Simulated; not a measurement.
# Ag2Sc2Cd4, PBE: a self-consistent calculation at fixed positions

Program: an electronic-structure code (development build), plane waves with its own PAW datasets. The cell is a known structure type with other elements put in, then strained and with its atoms displaced. It was generated, and needn't be a real material.

## Input

Lengths are in Å, energies in eV and positions fractional. Keys for the starting density, mixing and convergence are left out.

```yaml
crystal:
  lattice:
    - [1.870122, 3.246698, 0.000114]
    - [-1.874586, 3.249276, -0.002642]
    - [0.010561, -0.005592, 14.369723]
  atoms:
    - { symbol: Ag, position: [0.340629, 0.322796, 0.248763] }
    - { symbol: Ag, position: [0.657897, 0.666734, 0.750231] }
    - { symbol: Sc, position: [0.983469, 0.023825, 0.998206] }
    - { symbol: Sc, position: [0.01988, 0.006186, 0.505764] }
    - { symbol: Cd, position: [0.320628, 0.335571, 0.078945] }
    - { symbol: Cd, position: [0.682722, 0.670226, 0.583591] }
    - { symbol: Cd, position: [0.317481, 0.345133, 0.412807] }
    - { symbol: Cd, position: [0.660411, 0.666915, 0.915603] }
kpoints:
  mp_grid: { grid: [6, 6, 2], shift: [0.0, 0.0, 0.0] }
magnetization:
  spin_polarized: false
scf:
  occupations: { method: fermi_dirac }
  lower_state_search: "off"
hamiltonian:
  pseudopotentials: { kind: paw }
  xc: pbe
basis:
  ecutwfc: 420
```

## Result

- Free energy: -52459.6811 eV per cell, -6557.4601 eV per atom (its zero depends on the PAW datasets)
- Energy extrapolated to zero smearing: -52459.6170 eV per cell
- Valence electrons: 140
- k-points at the start of the run: 40
- Spin: not polarised

Electrons near each atom are the smooth valence density's integral over a sphere (radii in Å: Ag 1.40, Sc 1.40, Cd 1.40). The spheres may overlap, only waves up to 11 Å⁻¹ are summed, and the values aren't ionic charges.

| Atom | Electrons |
|---|---|
| Ag 1 | 18.14 |
| Ag 2 | 18.16 |
| Sc 3 | 10.30 |
| Sc 4 | 10.23 |
| Cd 5 | 19.21 |
| Cd 6 | 19.25 |
| Cd 7 | 19.16 |
| Cd 8 | 19.24 |

Long-wave Fourier components of the smooth valence density, as its integral over the cell times exp(-iG·r), in electrons:

| h k l | d, Å | Re | Im |
|---|---|---|---|
| 0 0 1 | 14.370 | 0.64 | 0.71 |
| 0 0 2 | 7.185 | 21.1 | 0.35 |
| 0 0 3 | 4.790 | 1.96 | 1.32 |
| 0 0 4 | 3.592 | 13.1 | -2.06 |
| 1 1 0 | 3.248 | -29.9 | -1.87 |
| 0 1 0 | 3.246 | -28.2 | -0.86 |
| 1 0 0 | 3.242 | -26.3 | -1.02 |
| 1 1 -1 | 3.169 | -45.3 | -1.28 |
| 1 1 1 | 3.167 | 47.4 | 1.01 |
| 0 1 -1 | 3.167 | 47.0 | -1.79 |
| 0 1 1 | 3.165 | -46.8 | -1.49 |
| 1 0 1 | 3.163 | -48.6 | -0.19 |
| 1 0 -1 | 3.162 | 44.9 | 0.98 |
| 1 1 -2 | 2.961 | 9.85 | -1.95 |

This state isn't known to be the ground state.
